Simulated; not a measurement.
# Hg2Ag2VO8, a composed functional: a self-consistent calculation at fixed positions

Program: an electronic-structure code (development build), plane waves with its own PAW datasets. The cell is a crystal's, with a point defect. It was generated, and needn't be a real material.

## Input

Lengths are in Å, energies in eV and positions fractional. Keys for the starting density, mixing and convergence are left out.

```yaml
crystal:
  lattice:
    - [0.01467, 5.600944, 0.119087]
    - [5.095304, -2.787389, -0.185526]
    - [0.761254, -0.150194, -7.397301]
  atoms:
    - { symbol: Hg, position: [0.001479, 0.012508, 0.507619] }
    - { symbol: Hg, position: [0.002254, 0.979967, 0.005236] }
    - { symbol: Ag, position: [0.6392, 0.28412, 0.238184] }
    - { symbol: Ag, position: [0.345409, 0.718093, 0.755572] }
    - { symbol: V, position: [0.301721, 0.620842, 0.239029] }
    - { symbol: O, position: [0.344402, 0.256195, 0.769048] }
    - { symbol: O, position: [0.062316, 0.727788, 0.235437] }
    - { symbol: O, position: [0.924144, 0.75918, 0.73504] }
    - { symbol: O, position: [0.189437, 0.272866, 0.263057] }
    - { symbol: O, position: [0.483714, 0.760562, 0.453412] }
    - { symbol: O, position: [0.74506, 0.257248, 0.54774] }
    - { symbol: O, position: [0.797571, 0.272884, 0.949046] }
    - { symbol: O, position: [0.539812, 0.743363, 0.071138] }
kpoints:
  mp_grid: { grid: [4, 4, 3], shift: [0.5, 0.0, 0.0] }
magnetization:
  spin_polarized: false
scf:
  occupations: { method: fermi_dirac }
  lower_state_search: "off"
hamiltonian:
  pseudopotentials: { kind: paw }
  xc: { exchange: r2scan, correlation: pbesol }
total_charge: -2
basis:
  ecutwfc: 500
```

## Result

- Free energy: -50356.9376 eV per cell, -3873.6106 eV per atom (its zero depends on the PAW datasets)
- Energy extrapolated to zero smearing: -50356.7253 eV per cell
- Valence electrons: 141
- k-points at the start of the run: 24
- Spin: not polarised

Electrons near each atom are the smooth valence density's integral over a sphere (radii in Å: Hg 1.40, Ag 1.40, V 1.40, O 0.95). The spheres may overlap, only waves up to 11 Å⁻¹ are summed, and the values aren't ionic charges.

| Atom | Electrons |
|---|---|
| Hg 1 | 18.63 |
| Hg 2 | 18.46 |
| Ag 3 | 17.87 |
| Ag 4 | 17.78 |
| V 5 | 14.15 |
| O 6 | 5.34 |
| O 7 | 5.74 |
| O 8 | 5.53 |
| O 9 | 5.73 |
| O 10 | 5.58 |
| O 11 | 5.37 |
| O 12 | 5.38 |
| O 13 | 5.75 |

Long-wave Fourier components of the smooth valence density, as its integral over the cell times exp(-iG·r), in electrons:

| h k l | d, Å | Re | Im |
|---|---|---|---|
| 0 0 1 | 7.371 | 2.51 | -11.8 |
| 0 1 0 | 5.063 | 16.2 | 8.04 |
| 1 0 0 | 4.919 | 9.63 | -8.83 |
| 1 -1 0 | 4.878 | 6.22 | 8.60 |
| 0 1 1 | 4.445 | -18.1 | 11.5 |
| 1 -1 -1 | 4.264 | 5.68 | -7.65 |
| 1 0 1 | 4.140 | 7.48 | 4.23 |
| 1 0 -1 | 4.046 | -6.67 | -2.97 |
| 0 1 -1 | 3.946 | 13.4 | -6.09 |
| 1 -1 1 | 3.896 | -4.43 | 1.75 |
| 0 0 2 | 3.686 | -13.1 | -5.47 |
| 0 1 2 | 3.178 | 40.6 | -7.13 |
| 1 -1 -2 | 3.090 | 33.0 | 8.05 |
| 1 0 2 | 2.986 | 33.6 | 21.9 |

This state isn't known to be the ground state.
